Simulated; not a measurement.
# Ho2SeO2, PBE: a self-consistent calculation at fixed positions

Program: an electronic-structure code (development build), plane waves with its own PAW datasets. The cell is a known structure type with other elements put in, at an estimated volume. It was generated, and needn't be a real material.

## Input

Lengths are in Å, energies in eV and positions fractional. Keys for the starting density, mixing and convergence are left out.

```yaml
crystal:
  lattice:
    - [1.901589, 3.293646, 0.0]
    - [-1.901589, 3.293646, 0.0]
    - [0.0, 0.0, 6.627874]
  atoms:
    - { symbol: Ho, position: [0.3333, 0.3334, 0.2818] }
    - { symbol: Ho, position: [0.6667, 0.6666, 0.7182] }
    - { symbol: Se, position: [0.0, 0.0, 0.0] }
    - { symbol: O, position: [0.3333, 0.3334, 0.629] }
    - { symbol: O, position: [0.6667, 0.6666, 0.371] }
kpoints:
  mp_grid: { grid: [6, 6, 3], shift: [0.0, 0.0, 0.5] }
magnetization:
  spin_polarized: false
scf:
  occupations: { method: fermi_dirac }
  lower_state_search: "off"
hamiltonian:
  pseudopotentials: { kind: paw }
  xc: pbe
basis:
  ecutwfc: 420
```

## Result

- Free energy: -29246.4239 eV per cell, -5849.2848 eV per atom (its zero depends on the PAW datasets)
- Energy extrapolated to zero smearing: -29245.8136 eV per cell
- Valence electrons: 70
- k-points at the start of the run: 34
- Spin: not polarised

Electrons near each atom are the smooth valence density's integral over a sphere (radii in Å: Ho 1.40, Se 1.40, O 0.95). The spheres may overlap, only waves up to 11 Å⁻¹ are summed, and the values aren't ionic charges.

| Atom | Electrons |
|---|---|
| Ho 1 | 19.07 |
| Ho 2 | 19.07 |
| Se 3 | 15.22 |
| O 4 | 5.68 |
| O 5 | 5.68 |

Long-wave Fourier components of the smooth valence density, as its integral over the cell times exp(-iG·r), in electrons:

| h k l | d, Å | Re | Im |
|---|---|---|---|
| 0 0 1 | 6.628 | -0.63 | 0.00 |
| 0 0 2 | 3.314 | -15.5 | 0.00 |
| 0 1 0 | 3.294 | -7.66 | 0.00 |
| 1 0 0 | 3.294 | -7.64 | 0.00 |
| 1 1 0 | 3.294 | -7.64 | 0.00 |
| 0 1 1 | 2.950 | -0.49 | 0.00 |
| 0 1 -1 | 2.950 | 33.7 | 0.00 |
| 1 0 1 | 2.950 | -0.50 | 0.00 |
| 1 0 -1 | 2.950 | 33.7 | 0.00 |
| 1 1 1 | 2.950 | 33.7 | 0.00 |
| 1 1 -1 | 2.950 | -0.50 | 0.00 |
| 0 1 2 | 2.336 | 20.5 | 0.00 |
| 0 1 -2 | 2.336 | 18.3 | 0.00 |
| 1 0 2 | 2.336 | 20.5 | 0.00 |

This state isn't known to be the ground state.
